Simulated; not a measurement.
# LaSi2Cu2, PBE: a self-consistent calculation at fixed positions

Program: an electronic-structure code (development build), plane waves with its own PAW datasets. The cell is a known structure type with other elements put in, at an estimated volume. It was generated, and needn't be a real material.

## Input

Lengths are in Å, energies in eV and positions fractional. Keys for the starting density, mixing and convergence are left out.

```yaml
crystal:
  lattice:
    - [0.0, 4.08147045, 0.0]
    - [4.08147045, 0.0, 0.0]
    - [2.04073573, 2.04073573, -5.11961466]
  atoms:
    - { symbol: La, position: [0.0, 0.0, 0.0] }
    - { symbol: Si, position: [0.38, 0.38, 0.24] }
    - { symbol: Si, position: [0.62, 0.62, 0.76] }
    - { symbol: Cu, position: [0.75, 0.25, 0.5], spin: 1, spin_axis: [0.96257, 0.16472, 0.21523] }
    - { symbol: Cu, position: [0.25, 0.75, 0.5], spin: 1, spin_axis: [-0.45145, -0.891, -0.04802] }
kpoints:
  mp_grid: { grid: [5, 5, 4], shift: [0.5, 0.5, 0.5] }
magnetization:
  noncollinear: true
  spin_orbit: false
scf:
  occupations: { method: fermi_dirac }
hamiltonian:
  pseudopotentials: { kind: paw }
  xc: pbe
basis:
  ecutwfc: 420
```

## Result

- Free energy: -20774.9937 eV per cell, -4154.9987 eV per atom (its zero depends on the PAW datasets)
- Energy extrapolated to zero smearing: -20774.9709 eV per cell
- Valence electrons: 57
- k-points at the start of the run: 30
- Spin: spinor wavefunctions, with every site's spin moment under 0.01 μB

Electrons near each atom are the smooth valence density's integral over a sphere (radii in Å: La 1.40, Si 1.40, Cu 1.40). The spheres may overlap, only waves up to 11 Å⁻¹ are summed, and the values aren't ionic charges.

| Atom | Electrons |
|---|---|
| La 1 | 8.33 |
| Si 2 | 3.52 |
| Si 3 | 3.52 |
| Cu 4 | 18.74 |
| Cu 5 | 18.74 |

Long-wave Fourier components of the smooth valence density, as its integral over the cell times exp(-iG·r), in electrons:

| h k l | d, Å | Re | Im |
|---|---|---|---|
| 0 0 1 | 5.120 | -26.5 | 0.00 |
| 0 1 0 | 3.791 | 2.95 | 0.00 |
| 0 1 1 | 3.791 | 2.96 | 0.00 |
| 1 0 0 | 3.791 | 2.95 | 0.00 |
| 1 0 1 | 3.791 | 2.96 | 0.00 |
| 1 1 1 | 2.886 | -23.0 | 0.00 |
| 1 -1 0 | 2.886 | -23.0 | 0.00 |
| 0 1 -1 | 2.618 | 3.90 | 0.00 |
| 1 0 2 | 2.618 | 3.90 | 0.00 |
| 1 0 -1 | 2.618 | 3.90 | 0.00 |
| 0 1 2 | 2.618 | 3.90 | 0.00 |
| 0 0 2 | 2.560 | 28.4 | 0.00 |
| 1 1 0 | 2.514 | 29.4 | 0.00 |
| 1 -1 1 | 2.514 | 29.4 | 0.00 |

This state isn't known to be the ground state.
